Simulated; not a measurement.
# Si2Ta2Ni2, r2SCAN with spin-orbit coupling: a self-consistent calculation at fixed positions

Program: an electronic-structure code (development build), plane waves with its own PAW datasets. The cell is a known structure type with other elements put in, at an estimated volume. It was generated, and needn't be a real material.

## Input

Lengths are in Å, energies in eV and positions fractional. Keys for the starting density, mixing and convergence are left out.

```yaml
crystal:
  lattice:
    - [3.823793, 0.0, 0.0]
    - [-1.911896, 3.311503, 0.0]
    - [0.0, 0.0, 6.633827]
  atoms:
    - { symbol: Si, position: [0.3333, 0.6667, 0.75] }
    - { symbol: Si, position: [0.6666, 0.3333, 0.25] }
    - { symbol: Ta, position: [0.0, 0.0, 0.0] }
    - { symbol: Ta, position: [0.0, 0.0, 0.5] }
    - { symbol: Ni, position: [0.3333, 0.6667, 0.25] }
    - { symbol: Ni, position: [0.6666, 0.3333, 0.75] }
kpoints:
  mp_grid: { grid: [5, 5, 3], shift: [0.0, 0.0, 0.5] }
magnetization:
  noncollinear: true
  spin_orbit: true
scf:
  occupations: { method: fermi_dirac }
hamiltonian:
  pseudopotentials: { kind: paw_fr }
  xc: r2scan
basis:
  ecutwfc: 500
```

## Result

- Free energy: -32809.1049 eV per cell, -5468.1842 eV per atom (its zero depends on the PAW datasets)
- Energy extrapolated to zero smearing: -32809.0466 eV per cell
- Valence electrons: 70
- k-points at the start of the run: 18
- Spin: spinor wavefunctions, with every site's spin moment under 0.01 μB

Electrons near each atom are the smooth valence density's integral over a sphere (radii in Å: Si 1.40, Ta 1.40, Ni 1.38). The spheres may overlap, only waves up to 11 Å⁻¹ are summed, and the values aren't ionic charges.

| Atom | Electrons |
|---|---|
| Si 1 | 4.04 |
| Si 2 | 4.04 |
| Ta 3 | 11.11 |
| Ta 4 | 11.11 |
| Ni 5 | 18.40 |
| Ni 6 | 18.40 |

Long-wave Fourier components of the smooth valence density, as the integral over the cell of the density times exp(-iG·r), in electrons:

| h k l | d, Å | Re | Im |
|---|---|---|---|
| 0 0 2 | 3.317 | -16.9 | 0.00 |
| 0 1 0 | 3.312 | -1.17 | 0.00 |
| 1 0 0 | 3.312 | -1.17 | -0.01 |
| 1 -1 0 | 3.312 | -1.17 | -0.01 |
| 0 1 1 | 2.963 | 21.7 | 0.00 |
| 0 1 -1 | 2.963 | -21.7 | 0.00 |
| 1 0 1 | 2.963 | -21.7 | -0.01 |
| 1 0 -1 | 2.963 | 21.7 | 0.01 |
| 1 -1 1 | 2.963 | 21.7 | 0.01 |
| 1 -1 -1 | 2.963 | -21.7 | -0.01 |
| 0 1 2 | 2.344 | 21.3 | 0.00 |
| 0 1 -2 | 2.344 | 21.3 | 0.00 |
| 1 0 2 | 2.344 | 21.3 | 0.00 |
| 1 0 -2 | 2.344 | 21.3 | 0.00 |

This state isn't known to be the ground state.
